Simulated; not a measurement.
# RuMn3N, r2SCAN +U: a self-consistent calculation at fixed positions

Program: an electronic-structure code (development build), plane waves with its own PAW datasets. The cell is a known structure type with other elements put in, at an estimated volume. It was generated, and needn't be a real material.

## Input

Lengths are in Å, energies in eV and positions fractional. Keys for the starting density, mixing and convergence are left out.

```yaml
crystal:
  lattice:
    - [3.955511, 0.0, 0.0]
    - [0.0, 3.955511, 0.0]
    - [0.0, 0.0, 3.955511]
  atoms:
    - { symbol: Ru, position: [0.0, 0.0, 0.0] }
    - { symbol: Mn, position: [0.0, 0.5, 0.5] }
    - { symbol: Mn, position: [0.5, 0.0, 0.5] }
    - { symbol: Mn, position: [0.5, 0.5, 0.0] }
    - { symbol: "N", position: [0.5, 0.5, 0.5] }
kpoints:
  mp_grid: { grid: [5, 5, 5], shift: [0.0, 0.0, 0.0] }
magnetization:
  spin_polarized: false
scf:
  occupations: { method: fermi_dirac }
  lower_state_search: "off"
hamiltonian:
  pseudopotentials: { kind: paw }
  xc: r2scan
  hubbard:
    projectors: all-electron-ortho-atomic
    sites:
      - { species: Mn, l: d, u: 5.81, j: 0.42 }
      - { species: Ru, l: d, u: 2.19, j: 0.46 }
basis:
  ecutwfc: 500
```

## Result

- Free energy: -17963.9834 eV per cell, -3592.7967 eV per atom (its zero depends on the PAW datasets)
- Energy extrapolated to zero smearing: -17963.8569 eV per cell
- Valence electrons: 66
- k-points at the start of the run: 10
- Spin: not polarised

Electrons near each atom are the smooth valence density's integral over a sphere (radii in Å: Ru 1.40, Mn 1.40, N 1.02). The spheres may overlap, only waves up to 11 Å⁻¹ are summed, and the values aren't ionic charges.

| Atom | Electrons |
|---|---|
| Ru 1 | 14.92 |
| Mn 2 | 14.85 |
| Mn 3 | 14.85 |
| Mn 4 | 14.85 |
| N 5 | 5.10 |

Eigenvalues of the Hubbard occupation matrices (for one spin):

- Ru 1 4d: 0.73 0.73 0.74 0.74 0.74
- Mn 2 3d: 0.38 0.38 0.62 0.71 0.81
- Mn 3 3d: 0.38 0.38 0.62 0.71 0.81
- Mn 4 3d: 0.38 0.38 0.62 0.71 0.81

Long-wave Fourier components of the smooth valence density, as its integral over the cell times exp(-iG·r), in electrons:

| h k l | d, Å | Re | Im |
|---|---|---|---|
| 0 0 1 | 3.955 | -3.97 | 0.00 |
| 0 1 0 | 3.955 | -3.97 | 0.00 |
| 1 0 0 | 3.955 | -3.97 | 0.00 |
| 0 1 1 | 2.797 | 2.09 | 0.00 |
| 0 1 -1 | 2.797 | 2.09 | 0.00 |
| 1 0 1 | 2.797 | 2.09 | 0.00 |
| 1 0 -1 | 2.797 | 2.09 | 0.00 |
| 1 1 0 | 2.797 | 2.09 | 0.00 |
| 1 -1 0 | 2.797 | 2.09 | 0.00 |
| 1 1 1 | 2.284 | 29.9 | 0.00 |
| 1 1 -1 | 2.284 | 29.9 | 0.00 |
| 1 -1 1 | 2.284 | 29.9 | 0.00 |
| 1 -1 -1 | 2.284 | 29.9 | 0.00 |
| 0 0 2 | 1.978 | 29.9 | 0.00 |

A later search on this cell and these settings reached a state 967 meV per atom lower, so the state above isn't the ground state.
